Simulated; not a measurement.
# La4CuLiO8, r2SCAN: a self-consistent calculation at fixed positions

Program: an electronic-structure code (development build), plane waves with its own PAW datasets. The cell is disordered. It was generated, and needn't be a real material.

## Input

Lengths are in Å, energies in eV and positions fractional. Keys for the starting density, mixing and convergence are left out.

```yaml
crystal:
  lattice:
    - [5.114505, -1.177442, 0.849338]
    - [0.363599, 6.298571, 0.02922]
    - [1.006049, 0.106145, 5.99673]
  atoms:
    - { symbol: La, position: [0.761817, 0.723713, 0.356961] }
    - { symbol: La, position: [0.076974, 0.092915, 0.787584] }
    - { symbol: La, position: [0.338219, 0.330321, 0.26181] }
    - { symbol: La, position: [0.216038, 0.612186, 0.806258] }
    - { symbol: Cu, position: [0.271793, 0.762784, 0.34799] }
    - { symbol: Li, position: [0.445568, 0.969736, 0.987005] }
    - { symbol: O, position: [0.798882, 0.343765, 0.988261] }
    - { symbol: O, position: [0.693877, 0.697339, 0.788039] }
    - { symbol: O, position: [0.831884, 0.462502, 0.680277] }
    - { symbol: O, position: [0.687175, 0.959465, 0.670159] }
    - { symbol: O, position: [0.853574, 0.167283, 0.183985] }
    - { symbol: O, position: [0.94493, 0.420907, 0.17946] }
    - { symbol: O, position: [0.525273, 0.377719, 0.840008] }
    - { symbol: O, position: [0.560486, 0.021812, 0.2622] }
kpoints:
  mp_grid: { grid: [4, 3, 3], shift: [0.5, 0.5, 0.0] }
magnetization:
  spin_polarized: false
scf:
  occupations: { method: fermi_dirac }
  lower_state_search: "off"
hamiltonian:
  pseudopotentials: { kind: paw }
  xc: r2scan
basis:
  ecutwfc: 500
```

## Result

- Free energy: -36429.6546 eV per cell, -2602.1182 eV per atom (its zero depends on the PAW datasets)
- Energy extrapolated to zero smearing: -36429.5530 eV per cell
- Valence electrons: 114
- k-points at the start of the run: 18
- Spin: not polarised

Electrons near each atom are the smooth valence density's integral over a sphere (radii in Å: La 1.40, Cu 1.40, Li 1.40, O 0.95). The spheres may overlap, only waves up to 11 Å⁻¹ are summed, and the values aren't ionic charges.

| Atom | Electrons |
|---|---|
| La 1 | 8.43 |
| La 2 | 8.35 |
| La 3 | 8.36 |
| La 4 | 8.46 |
| Cu 5 | 18.95 |
| Li 6 | 3.44 |
| O 7 | 5.67 |
| O 8 | 5.52 |
| O 9 | 5.58 |
| O 10 | 5.59 |
| O 11 | 5.69 |
| O 12 | 5.76 |
| O 13 | 5.64 |
| O 14 | 5.72 |

Long-wave Fourier components of the smooth valence density, as the integral over the cell of the density times exp(-iG·r), in electrons:

| h k l | d, Å | Re | Im |
|---|---|---|---|
| 0 1 0 | 6.198 | -6.46 | 8.63 |
| 0 0 1 | 5.753 | 0.26 | -8.27 |
| 1 0 0 | 4.963 | -1.55 | 1.49 |
| 1 0 1 | 4.554 | -8.76 | 10.4 |
| 0 1 1 | 4.417 | -0.96 | -25.1 |
| 1 -1 0 | 4.278 | -18.1 | 6.04 |
| 0 1 -1 | 4.042 | -8.86 | -14.5 |
| 1 -1 1 | 3.856 | 4.28 | 17.4 |
| 1 1 0 | 3.567 | 7.08 | -6.57 |
| 1 1 1 | 3.509 | 2.96 | -6.02 |
| 1 0 -1 | 3.272 | 14.7 | 5.58 |
| 1 -1 -1 | 3.124 | -2.94 | -19.7 |
| 0 2 0 | 3.099 | -9.30 | 5.85 |
| 1 0 2 | 2.933 | 21.0 | -8.54 |

This state isn't known to be the ground state.
